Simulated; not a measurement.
# Mn2Fe4O8, RPBE: a self-consistent calculation at fixed positions

Program: an electronic-structure code (development build), plane waves with its own PAW datasets. The cell matches entry 1010131 of the Crystallography Open Database, at 0.987 times its volume per atom.

## Input

Lengths are in Å, energies in eV and positions fractional. Keys for the starting density, mixing and convergence are left out.

```yaml
crystal:
  lattice:
    - [0.0, 4.238944, 4.238944]
    - [4.238944, 0.0, 4.238944]
    - [4.238944, 4.238944, 0.0]
  atoms:
    - { symbol: Mn, position: [0.0, 0.0, 0.0] }
    - { symbol: Mn, position: [0.25, 0.25, 0.25] }
    - { symbol: Fe, position: [0.625, 0.625, 0.625] }
    - { symbol: Fe, position: [0.125, 0.625, 0.625] }
    - { symbol: Fe, position: [0.625, 0.625, 0.125] }
    - { symbol: Fe, position: [0.625, 0.125, 0.625] }
    - { symbol: O, position: [0.375, 0.375, 0.375] }
    - { symbol: O, position: [0.375, 0.875, 0.875] }
    - { symbol: O, position: [0.375, 0.375, 0.875] }
    - { symbol: O, position: [0.875, 0.375, 0.875] }
    - { symbol: O, position: [0.875, 0.375, 0.375] }
    - { symbol: O, position: [0.875, 0.875, 0.875] }
    - { symbol: O, position: [0.375, 0.875, 0.375] }
    - { symbol: O, position: [0.875, 0.875, 0.375] }
kpoints:
  mp_grid: { grid: [4, 4, 4], shift: [0.0, 0.0, 0.0] }
magnetization:
  spin_polarized: false
scf:
  occupations: { method: fermi_dirac }
  lower_state_search: "off"
hamiltonian:
  pseudopotentials: { kind: paw }
  xc: rpbe
basis:
  ecutwfc: 420
```

## Result

- Free energy: -30294.2477 eV per cell, -2163.8748 eV per atom (its zero depends on the PAW datasets)
- Energy extrapolated to zero smearing: -30293.8697 eV per cell
- Valence electrons: 142
- k-points at the start of the run: 8
- Spin: not polarised

Electrons near each atom are the smooth valence density's integral over a sphere (radii in Å: Mn 1.40, Fe 1.40, O 0.95). The spheres may overlap, only waves up to 11 Å⁻¹ are summed, and the values aren't ionic charges.

| Atom | Electrons |
|---|---|
| Mn 1 | 15.64 |
| Mn 2 | 15.64 |
| Fe 3 | 15.61 |
| Fe 4 | 15.61 |
| Fe 5 | 15.61 |
| Fe 6 | 15.61 |
| O 7 | 5.64 |
| O 8 | 5.64 |
| O 9 | 5.64 |
| O 10 | 5.64 |
| O 11 | 5.64 |
| O 12 | 5.64 |
| O 13 | 5.64 |
| O 14 | 5.64 |

Long-wave Fourier components of the smooth valence density, as its integral over the cell times exp(-iG·r), in electrons:

| h k l | d, Å | Re | Im |
|---|---|---|---|
| 0 0 1 | 4.895 | -6.83 | 6.83 |
| 0 1 0 | 4.895 | -6.83 | 6.83 |
| 1 0 0 | 4.895 | -6.83 | 6.83 |
| 1 1 1 | 4.895 | -6.83 | -6.83 |
| 0 1 -1 | 2.997 | 20.5 | 0.00 |
| 1 0 -1 | 2.997 | 20.5 | 0.00 |
| 1 1 2 | 2.997 | 20.5 | 0.00 |
| 1 2 1 | 2.997 | 20.5 | 0.00 |
| 1 -1 0 | 2.997 | 20.5 | 0.00 |
| 2 1 1 | 2.997 | 20.5 | 0.00 |
| 0 1 2 | 2.556 | 23.9 | 23.9 |
| 0 2 1 | 2.556 | 23.9 | 23.9 |
| 1 0 2 | 2.556 | 23.9 | 23.9 |
| 1 1 -1 | 2.556 | 23.9 | -23.9 |

This state isn't known to be the ground state.
